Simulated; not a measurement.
# TmTe, PBE +U: a self-consistent calculation at fixed positions

Program: an electronic-structure code (development build), plane waves with its own PAW datasets. The cell is a known structure type with other elements put in, then strained and with its atoms displaced. It was generated, and needn't be a real material.

## Input

Lengths are in Å, energies in eV and positions fractional. Keys for the starting density, mixing and convergence are left out.

```yaml
crystal:
  lattice:
    - [-0.068096, 3.188675, 3.174234]
    - [3.089666, 0.014235, 3.091903]
    - [3.152725, 3.169403, -0.048824]
  atoms:
    - { symbol: Tm, position: [0.014309, 0.975466, 0.947487], spin: 1.0 }
    - { symbol: Te, position: [0.409779, 0.519143, 0.520385] }
kpoints:
  mp_grid: { grid: [5, 5, 5], shift: [0.5, 0.5, 0.0] }
magnetization:
  spin_polarized: true
  magnetic_field: 13.38
scf:
  occupations: { method: cold, width: 0.0105 }
hamiltonian:
  pseudopotentials: { kind: paw }
  xc: pbe
  hubbard:
    projectors: all-electron-ortho-atomic
    sites: [{ species: Tm, l: f, u_eff: 3.22 }]
basis:
  ecutwfc: 420
```

## Result

- Free energy: -19893.9944 eV per cell, -9946.9972 eV per atom (its zero depends on the PAW datasets)
- Energy extrapolated to zero smearing: -19893.9944 eV per cell
- Valence electrons: 39
- k-points at the start of the run: 63
- Spin: collinear
- Total spin moment of the cell: about 1.0 μB

Electrons near each atom are the smooth valence density's integral over a sphere (radii in Å: Tm 1.40, Te 1.40). The spheres may overlap, only waves up to 11 Å⁻¹ are summed, and the values aren't ionic charges. The spin moments are the program's own, from other spheres that don't overlap.

| Atom | Electrons | Spin moment, μB |
|---|---|---|
| Tm 1 | 20.95 | 1.02 |
| Te 2 | 14.29 | 0.00 |

Eigenvalues of the Hubbard occupation matrices (spin up; spin down):

- Tm 1 4f: 0.99 0.99 0.99 1.00 1.00 1.00 1.00; 0.00 0.98 0.99 0.99 0.99 0.99 0.99

Long-wave Fourier components of the smooth valence density, as the integral over the cell of the density times exp(-iG·r), in electrons:

| h k l | d, Å | Re | Im |
|---|---|---|---|
| 1 0 0 | 3.716 | 8.15 | -7.62 |
| 0 0 1 | 3.686 | 5.60 | 7.14 |
| 1 1 1 | 3.610 | 5.68 | 3.26 |
| 0 1 0 | 3.588 | 6.34 | 3.99 |
| 1 0 1 | 3.172 | 24.9 | 8.10 |
| 1 1 0 | 3.155 | 25.2 | 5.31 |
| 0 1 1 | 3.153 | 23.9 | 5.15 |
| 1 0 -1 | 2.278 | 17.4 | -0.89 |
| 2 1 1 | 2.249 | 16.9 | 9.27 |
| 1 -1 0 | 2.238 | 17.9 | 1.21 |
| 1 1 2 | 2.235 | 16.5 | 9.90 |
| 0 1 -1 | 2.225 | 19.6 | -2.21 |
| 1 2 1 | 2.186 | 17.4 | 7.95 |
| 2 1 0 | 1.931 | 8.42 | -5.10 |

This state isn't known to be the ground state. An open f shell has many self-consistent states, and a run often ends in a higher one.
